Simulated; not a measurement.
# SrVLi3, PBE: a self-consistent calculation at fixed positions

Program: an electronic-structure code (development build), plane waves with its own PAW datasets. The cell is a known structure type with other elements put in, at an estimated volume. It was generated, and needn't be a real material.

## Input

Lengths are in Å, energies in eV and positions fractional. Keys for the starting density, mixing and convergence are left out.

```yaml
crystal:
  lattice:
    - [4.220759, 0.0, 0.0]
    - [0.0, 4.220759, 0.0]
    - [0.0, 0.0, 4.220759]
  atoms:
    - { symbol: Sr, position: [0.0, 0.0, 0.0] }
    - { symbol: V, position: [0.5, 0.5, 0.5] }
    - { symbol: Li, position: [0.0, 0.5, 0.5] }
    - { symbol: Li, position: [0.5, 0.0, 0.5] }
    - { symbol: Li, position: [0.5, 0.5, 0.0] }
kpoints:
  mp_grid: { grid: [4, 4, 4], shift: [0.5, 0.5, 0.5] }
magnetization:
  spin_polarized: false
scf:
  occupations: { method: fermi_dirac }
  lower_state_search: "off"
hamiltonian:
  pseudopotentials: { kind: paw }
  xc: pbe
basis:
  ecutwfc: 420
```

## Result

- Free energy: -7062.7735 eV per cell, -1412.5547 eV per atom (its zero depends on the PAW datasets)
- Energy extrapolated to zero smearing: -7062.5915 eV per cell
- Valence electrons: 32
- k-points at the start of the run: 4
- Spin: not polarised

Electrons near each atom are the smooth valence density's integral over a sphere (radii in Å: Sr 1.40, V 1.40, Li 1.40). The spheres may overlap, only waves up to 11 Å⁻¹ are summed, and the values aren't ionic charges.

| Atom | Electrons |
|---|---|
| Sr 1 | 8.17 |
| V 2 | 12.38 |
| Li 3 | 3.49 |
| Li 4 | 3.49 |
| Li 5 | 3.49 |

Long-wave Fourier components of the smooth valence density, as its integral over the cell times exp(-iG·r), in electrons:

| h k l | d, Å | Re | Im |
|---|---|---|---|
| 0 0 1 | 4.221 | -6.03 | 0.00 |
| 0 1 0 | 4.221 | -6.03 | 0.00 |
| 1 0 0 | 4.221 | -6.03 | 0.00 |
| 0 1 1 | 2.985 | 11.1 | 0.00 |
| 0 1 -1 | 2.985 | 11.1 | 0.00 |
| 1 0 1 | 2.985 | 11.1 | 0.00 |
| 1 0 -1 | 2.985 | 11.1 | 0.00 |
| 1 1 0 | 2.985 | 11.1 | 0.00 |
| 1 -1 0 | 2.985 | 11.1 | 0.00 |
| 1 1 1 | 2.437 | 1.25 | 0.00 |
| 1 1 -1 | 2.437 | 1.25 | 0.00 |
| 1 -1 1 | 2.437 | 1.25 | 0.00 |
| 1 -1 -1 | 2.437 | 1.25 | 0.00 |
| 0 0 2 | 2.110 | 13.2 | 0.00 |

This state isn't known to be the ground state.
